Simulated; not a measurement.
# TiCoSn, PBE: a self-consistent calculation at fixed positions

Program: an electronic-structure code (development build), plane waves with its own PAW datasets. The cell is strained, with displaced atoms. It was generated, and needn't be a real material.

## Input

Lengths are in Å, energies in eV and positions fractional. Keys for the starting density, mixing and convergence are left out.

```yaml
crystal:
  lattice:
    - [-0.046465, 3.044093, 3.148539]
    - [2.983996, 0.019192, 3.082883]
    - [3.009171, 3.003612, -0.005984]
  atoms:
    - { symbol: Ti, position: [0.259153, 0.299592, 0.228884] }
    - { symbol: Co, position: [0.053302, 0.95548, 0.032093] }
    - { symbol: Sn, position: [0.458088, 0.527978, 0.484153] }
kpoints:
  mp_grid: { grid: [5, 5, 5], shift: [0.0, 0.5, 0.5] }
magnetization:
  spin_polarized: false
scf:
  occupations: { method: fermi_dirac }
  lower_state_search: "off"
hamiltonian:
  pseudopotentials: { kind: paw }
  xc: pbe
basis:
  ecutwfc: 420
```

## Result

- Free energy: -13648.4911 eV per cell, -4549.4970 eV per atom (its zero depends on the PAW datasets)
- Energy extrapolated to zero smearing: -13648.4356 eV per cell
- Valence electrons: 43
- k-points at the start of the run: 63
- Spin: not polarised

Electrons near each atom are the smooth valence density's integral over a sphere (radii in Å: Ti 1.40, Co 1.39, Sn 1.40). The spheres may overlap, only waves up to 11 Å⁻¹ are summed, and the values aren't ionic charges.

| Atom | Electrons |
|---|---|
| Ti 1 | 11.21 |
| Co 2 | 16.62 |
| Sn 3 | 12.57 |

Long-wave Fourier components of the smooth valence density, as its integral over the cell times exp(-iG·r), in electrons:

| h k l | d, Å | Re | Im |
|---|---|---|---|
| 1 0 0 | 3.580 | 3.36 | -15.2 |
| 0 0 1 | 3.517 | 5.18 | -11.7 |
| 1 1 1 | 3.508 | 5.99 | 2.71 |
| 0 1 0 | 3.480 | 1.44 | -2.30 |
| 1 1 0 | 3.118 | 14.2 | 2.80 |
| 0 1 1 | 3.019 | 13.5 | 1.71 |
| 1 0 1 | 3.014 | 11.1 | -4.16 |
| 1 0 -1 | 2.195 | 21.4 | -1.44 |
| 2 1 1 | 2.188 | 19.0 | -4.76 |
| 0 1 -1 | 2.146 | 19.2 | 0.91 |
| 1 2 1 | 2.144 | 20.2 | -2.38 |
| 1 -1 0 | 2.140 | 18.5 | -2.10 |
| 1 1 2 | 2.126 | 19.6 | -3.41 |
| 2 1 0 | 1.892 | 5.80 | -1.07 |

This state isn't known to be the ground state.
